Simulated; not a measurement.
# FeNErS2Rb, a composed functional +U: a self-consistent calculation at fixed positions

Program: an electronic-structure code (development build), plane waves with its own PAW datasets. The cell is a stack of two films. It was generated, and needn't be a real material.

## Input

Lengths are in Å, energies in eV and positions fractional. Keys for the starting density, mixing and convergence are left out.

```yaml
crystal:
  lattice:
    - [3.527284, -0.005381, 0.006771]
    - [-1.768302, 3.062747, -0.003387]
    - [0.024082, -7.0e-06, 12.536053]
  atoms:
    - { symbol: Fe, position: [0.082003, 0.536788, 0.059956], spin: 4.0 }
    - { symbol: "N", position: [0.792745, 0.858331, 0.081998], spin: 0.0 }
    - { symbol: Er, position: [0.719545, 0.865256, 0.257698], spin: -3.0 }
    - { symbol: S, position: [0.392724, 0.250751, 0.394431], spin: 0.0 }
    - { symbol: S, position: [0.735676, 0.850541, 0.870386], spin: 0.0 }
    - { symbol: Rb, position: [0.068022, 0.591432, 0.630197], spin: 0.0 }
kpoints:
  mp_grid: { grid: [6, 6, 2], shift: [0.5, 0.5, 0.5] }
magnetization:
  spin_polarized: true
scf:
  occupations: { method: fermi_dirac }
hamiltonian:
  pseudopotentials: { kind: paw }
  xc: { exchange: r2scan, correlation: pbe }
  hubbard:
    projectors: all-electron-ortho-atomic
    sites:
      - { species: Er, l: f, u_eff: 5.53 }
      - { species: Fe, l: d, u_eff: 1.07 }
basis:
  ecutwfc: 500
```

## Result

- Free energy: -22059.1024 eV per cell, -3676.5171 eV per atom (its zero depends on the PAW datasets)
- Energy extrapolated to zero smearing: -22059.0673 eV per cell
- Valence electrons: 64
- k-points at the start of the run: 36
- Spin: collinear
- Total spin moment of the cell: about 1.9 μB

Electrons near each atom are the smooth valence density's integral over a sphere (radii in Å: Fe 1.40, N 1.02, Er 1.40, S 1.32, Rb 1.40). The spheres may overlap, only waves up to 11 Å⁻¹ are summed, and the values aren't ionic charges. The spin moments are the program's own, from other spheres that don't overlap.

| Atom | Electrons | Spin moment, μB |
|---|---|---|
| Fe 1 | 15.34 | 3.41 |
| N 2 | 4.91 | 0.32 |
| Er 3 | 20.00 | -3.03 |
| S 4 | 5.46 | 0.01 |
| S 5 | 4.97 | 0.82 |
| Rb 6 | 7.48 | 0.00 |

Long-wave Fourier components of the smooth valence density, as its integral over the cell times exp(-iG·r), in electrons:

| h k l | d, Å | Re | Im |
|---|---|---|---|
| 0 0 1 | 12.536 | 11.4 | -22.6 |
| 0 0 2 | 6.268 | -5.96 | -8.95 |
| 0 0 3 | 4.179 | 10.9 | 3.13 |
| 0 0 4 | 3.134 | 3.72 | -15.9 |
| 1 -1 0 | 3.060 | 0.77 | 15.2 |
| 0 1 0 | 3.060 | -1.24 | 18.0 |
| 1 0 0 | 3.052 | 9.60 | 11.3 |
| 1 -1 1 | 2.975 | 6.32 | -2.16 |
| 0 1 1 | 2.973 | 2.98 | -1.74 |
| 0 1 -1 | 2.973 | -13.5 | 14.1 |
| 1 -1 -1 | 2.970 | -16.0 | 15.7 |
| 1 0 1 | 2.968 | 20.9 | 3.75 |
| 1 0 -1 | 2.963 | -3.12 | -1.16 |
| 1 -1 2 | 2.753 | -11.8 | 3.56 |

This state isn't known to be the ground state. An open f shell has many self-consistent states, and a run often ends in a higher one.
